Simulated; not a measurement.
# LiClF, r2SCAN: a self-consistent calculation at fixed positions

Program: an electronic-structure code (development build), plane waves with its own PAW datasets. The system is an isolated atom, molecule or cluster in a periodic box.

## Input

Lengths are in Å, energies in eV and positions fractional. Keys for the starting density, mixing and convergence are left out.

```yaml
crystal:
  lattice:
    - [13.154522, 0.0, 0.0]
    - [0.0, 13.154522, 0.0]
    - [0.0, 0.0, 13.154522]
  atoms:
    - { symbol: Li, position: [0.5, 0.5, 0.5] }
    - { symbol: Cl, position: [0.638015192, 0.5, 0.595745351] }
    - { symbol: F, position: [0.380732536, 0.5, 0.58273948] }
kpoints:
  mp_grid: { grid: [1, 1, 1], shift: [0.0, 0.0, 0.0] }
magnetization:
  spin_polarized: true
scf:
  occupations: { method: fermi_dirac }
hamiltonian:
  pseudopotentials: { kind: paw }
  xc: r2scan
basis:
  ecutwfc: 500
```

## Result

- Free energy: -2098.2592 eV per cell, -699.4197 eV per atom (its zero depends on the PAW datasets)
- Energy extrapolated to zero smearing: -2098.2219 eV per cell
- Valence electrons: 17
- k-points at the start of the run: 1
- Spin: collinear
- Total spin moment of the cell: about 1.0 μB

Electrons near each atom are the smooth valence density's integral over a sphere (radii in Å: Li 1.40, Cl 1.28, F 0.96). The spheres may overlap, only waves up to 11 Å⁻¹ are summed, and the values aren't ionic charges. The spin moments are the program's own, from other spheres that don't overlap.

| Atom | Electrons | Spin moment, μB |
|---|---|---|
| Li 1 | 2.83 | 0.00 |
| Cl 2 | 6.02 | 0.37 |
| F 3 | 6.53 | 0.40 |

Long-wave Fourier components of the smooth valence density, as its integral over the cell times exp(-iG·r), in electrons:

| h k l | d, Å | Re | Im |
|---|---|---|---|
| 0 0 1 | 13.155 | -14.4 | 7.60 |
| 0 1 0 | 13.155 | -16.5 | 0.00 |
| 1 0 0 | 13.155 | -12.2 | 0.36 |
| 0 1 1 | 9.302 | 14.0 | -7.37 |
| 0 1 -1 | 9.302 | 14.0 | 7.37 |
| 1 0 1 | 9.302 | 9.97 | -5.09 |
| 1 0 -1 | 9.302 | 10.9 | 5.11 |
| 1 1 0 | 9.302 | 11.9 | -0.23 |
| 1 -1 0 | 9.302 | 11.9 | -0.23 |
| 1 1 1 | 7.595 | -9.79 | 4.85 |
| 1 1 -1 | 7.595 | -10.6 | -5.06 |
| 1 -1 1 | 7.595 | -9.79 | 4.85 |
| 1 -1 -1 | 7.595 | -10.6 | -5.06 |
| 0 0 2 | 6.577 | 8.00 | -11.8 |

This state isn't known to be the ground state.
